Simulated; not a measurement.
# TiTe, PBE +U: a self-consistent calculation at fixed positions

Program: an electronic-structure code (development build), plane waves with its own PAW datasets. The cell is a known structure type with other elements put in, at an estimated volume. It was generated, and needn't be a real material.

## Input

Lengths are in Å, energies in eV and positions fractional. Keys for the starting density, mixing and convergence are left out.

```yaml
crystal:
  lattice:
    - [0.0, 2.97407514, 2.97407514]
    - [2.97407514, 0.0, 2.97407514]
    - [2.97407514, 2.97407514, 0.0]
  atoms:
    - { symbol: Ti, position: [0.0, 0.0, 0.0], spin: 2.0 }
    - { symbol: Te, position: [0.5, 0.5, 0.5] }
kpoints:
  mp_grid: { grid: [5, 5, 5], shift: [0.0, 0.0, 0.0] }
magnetization:
  spin_polarized: true
scf:
  occupations: { method: gaussian, width: 0.0669 }
hamiltonian:
  pseudopotentials: { kind: paw }
  xc: pbe
  hubbard:
    projectors: all-electron-ortho-atomic
    sites: [{ species: Ti, l: d, u_eff: 1.69 }]
basis:
  ecutwfc: 420
```

## Result

- Free energy: -9479.3014 eV per cell, -4739.6507 eV per atom (its zero depends on the PAW datasets)
- Energy extrapolated to zero smearing: -9479.3014 eV per cell
- Valence electrons: 28
- k-points at the start of the run: 63 (the crystal's symmetry wasn't imposed)
- Spin: collinear
- Total spin moment of the cell: about 2.0 μB

Electrons near each atom are the smooth valence density's integral over a sphere (radii in Å: Ti 1.40, Te 1.40). The spheres may overlap, only waves up to 11 Å⁻¹ are summed, and the values aren't ionic charges. The spin moments are the program's own, from other spheres that don't overlap.

| Atom | Electrons | Spin moment, μB |
|---|---|---|
| Ti 1 | 10.58 | 1.70 |
| Te 2 | 14.25 | -0.03 |

Eigenvalues of the Hubbard occupation matrices (spin up; spin down):

- Ti 1 3d: 0.07 0.19 0.19 0.96 0.96; 0.03 0.03 0.04 0.14 0.14

Long-wave Fourier components of the smooth valence density, as its integral over the cell times exp(-iG·r), in electrons:

| h k l | d, Å | Re | Im |
|---|---|---|---|
| 0 0 1 | 3.434 | -2.50 | 0.00 |
| 0 1 0 | 3.434 | -2.46 | 0.00 |
| 1 0 0 | 3.434 | -2.50 | 0.00 |
| 1 1 1 | 3.434 | -2.50 | 0.00 |
| 0 1 1 | 2.974 | 16.6 | 0.00 |
| 1 0 1 | 2.974 | 16.6 | 0.00 |
| 1 1 0 | 2.974 | 16.6 | 0.00 |
| 0 1 -1 | 2.103 | 11.7 | 0.00 |
| 1 0 -1 | 2.103 | 11.5 | 0.00 |
| 1 1 2 | 2.103 | 11.5 | 0.00 |
| 1 2 1 | 2.103 | 11.7 | 0.00 |
| 1 -1 0 | 2.103 | 11.7 | 0.00 |
| 2 1 1 | 2.103 | 11.5 | 0.00 |
| 0 1 2 | 1.793 | -0.94 | 0.00 |

This state isn't known to be the ground state.
